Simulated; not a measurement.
# In3LaTa2, r2SCAN: a self-consistent calculation at fixed positions

Program: an electronic-structure code (development build), plane waves with its own PAW datasets. The cell is a known structure type with other elements put in, at an estimated volume. It was generated, and needn't be a real material.

## Input

Lengths are in Å, energies in eV and positions fractional. Keys for the starting density, mixing and convergence are left out.

```yaml
crystal:
  lattice:
    - [6.130924, 0.0, 0.0]
    - [-3.065462, 5.30954, 0.0]
    - [0.0, 0.0, 4.285525]
  atoms:
    - { symbol: In, position: [0.5, 0.0, 0.5] }
    - { symbol: In, position: [0.5, 0.5, 0.5] }
    - { symbol: In, position: [0.0, 0.5, 0.5] }
    - { symbol: La, position: [0.0, 0.0, 0.0] }
    - { symbol: Ta, position: [0.3333, 0.6667, 0.0] }
    - { symbol: Ta, position: [0.6666, 0.3333, 0.0] }
kpoints:
  mp_grid: { grid: [4, 4, 4], shift: [0.0, 0.0, 0.5] }
magnetization:
  spin_polarized: false
scf:
  occupations: { method: methfessel_paxton, width: 0.1134 }
  lower_state_search: "off"
hamiltonian:
  pseudopotentials: { kind: paw }
  xc: r2scan
basis:
  ecutwfc: 500
```

## Result

- Free energy: -42987.5450 eV per cell, -7164.5908 eV per atom (its zero depends on the PAW datasets)
- Energy extrapolated to zero smearing: -42987.5420 eV per cell
- Valence electrons: 76
- k-points at the start of the run: 14
- Spin: not polarised

Electrons near each atom are the smooth valence density's integral over a sphere (radii in Å: In 1.40, La 1.40, Ta 1.40). The spheres may overlap, only waves up to 11 Å⁻¹ are summed, and the values aren't ionic charges.

| Atom | Electrons |
|---|---|
| In 1 | 11.82 |
| In 2 | 11.82 |
| In 3 | 11.82 |
| La 4 | 8.16 |
| Ta 5 | 11.15 |
| Ta 6 | 11.15 |

Long-wave Fourier components of the smooth valence density, as its integral over the cell times exp(-iG·r), in electrons:

| h k l | d, Å | Re | Im |
|---|---|---|---|
| 0 1 0 | 5.309 | -13.4 | 0.00 |
| 1 0 0 | 5.309 | -13.4 | 0.00 |
| 1 -1 0 | 5.309 | -13.4 | 0.00 |
| 0 0 1 | 4.285 | -4.45 | 0.00 |
| 0 1 1 | 3.335 | 5.69 | 0.00 |
| 0 1 -1 | 3.335 | 5.69 | 0.00 |
| 1 0 1 | 3.335 | 5.68 | 0.00 |
| 1 0 -1 | 3.335 | 5.68 | 0.00 |
| 1 -1 1 | 3.335 | 5.68 | 0.00 |
| 1 -1 -1 | 3.335 | 5.68 | 0.00 |
| 1 1 0 | 3.066 | 9.61 | 0.00 |
| 1 -2 0 | 3.066 | 9.61 | 0.00 |
| 2 -1 0 | 3.066 | 9.61 | 0.01 |
| 0 2 0 | 2.655 | 17.8 | 0.00 |

This state isn't known to be the ground state.
